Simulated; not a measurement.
# Y3Ga3Mg3, r2SCANh: a self-consistent calculation at fixed positions

Program: an electronic-structure code (development build), plane waves with its own PAW datasets. The cell is strained, with displaced atoms. It was generated, and needn't be a real material.

## Input

Lengths are in Å, energies in eV and positions fractional. Keys for the starting density, mixing and convergence are left out.

```yaml
crystal:
  lattice:
    - [3.505604, 6.211332, -0.095748]
    - [-3.601683, 6.266803, -0.040305]
    - [-0.033717, -0.047769, 4.360862]
  atoms:
    - { symbol: "Y", position: [0.542888, 0.420383, 0.493744] }
    - { symbol: "Y", position: [0.437577, 0.964588, 0.476272] }
    - { symbol: "Y", position: [0.06421, 0.519266, 0.498298] }
    - { symbol: Ga, position: [0.280879, 0.358781, 0.002294] }
    - { symbol: Ga, position: [0.677326, 0.642829, 0.984748] }
    - { symbol: Ga, position: [0.970537, 0.007415, 0.531452] }
    - { symbol: Mg, position: [0.223125, 0.788615, 0.992094] }
    - { symbol: Mg, position: [0.783666, 0.955223, 0.061544] }
    - { symbol: Mg, position: [0.082246, 0.188069, 0.017611] }
kpoints:
  mp_grid: { grid: [2, 2, 3], shift: [0, 0, 0] }
magnetization:
  spin_polarized: false
scf:
  occupations: { method: cold, width: 0.0278 }
hamiltonian:
  pseudopotentials: { kind: paw }
  xc: r2scanh
basis:
  ecutwfc: 500
```

## Result

The hybrid ran on the mesh above. Its free energy and density were then corrected to a 3×3×4 mesh, by adding the change that an r2SCAN run showed between the two meshes.

- Free energy: -28729.0933 eV per cell, -3192.1215 eV per atom (its zero depends on the PAW datasets)
- Valence electrons: 102
- k-points at the start of the run: 8
- Spin: not polarised

Electrons near each atom are the smooth valence density's integral over a sphere (radii in Å: Y 1.40, Ga 1.40, Mg 1.40). The spheres may overlap, only waves up to 11 Å⁻¹ are summed, and the values aren't ionic charges.

| Atom | Electrons |
|---|---|
| Y 1 | 8.82 |
| Y 2 | 8.86 |
| Y 3 | 9.04 |
| Ga 4 | 12.49 |
| Ga 5 | 12.09 |
| Ga 6 | 12.18 |
| Mg 7 | 9.17 |
| Mg 8 | 9.07 |
| Mg 9 | 9.24 |

Long-wave Fourier components of the smooth valence density, as the integral over the cell of the density times exp(-iG·r), in electrons:

| h k l | d, Å | Re | Im |
|---|---|---|---|
| 1 1 0 | 6.237 | -0.13 | 0.76 |
| 0 1 0 | 6.217 | 3.15 | 1.21 |
| 1 0 0 | 6.133 | 6.70 | -7.88 |
| 0 0 1 | 4.360 | 13.1 | -2.08 |
| 1 2 0 | 3.614 | 18.5 | 3.17 |
| 1 1 -1 | 3.611 | -12.2 | -7.65 |
| 1 0 -1 | 3.595 | -1.72 | -5.26 |
| 0 1 1 | 3.574 | -6.15 | 1.55 |
| 0 1 -1 | 3.565 | -4.10 | 5.89 |
| 2 1 0 | 3.564 | 10.3 | 6.07 |
| 1 -1 0 | 3.553 | 23.4 | 9.56 |
| 1 1 1 | 3.537 | -7.43 | -1.80 |
| 1 0 1 | 3.513 | 0.44 | -2.67 |
| 2 2 0 | 3.119 | 3.74 | 3.04 |

This state isn't known to be the ground state.
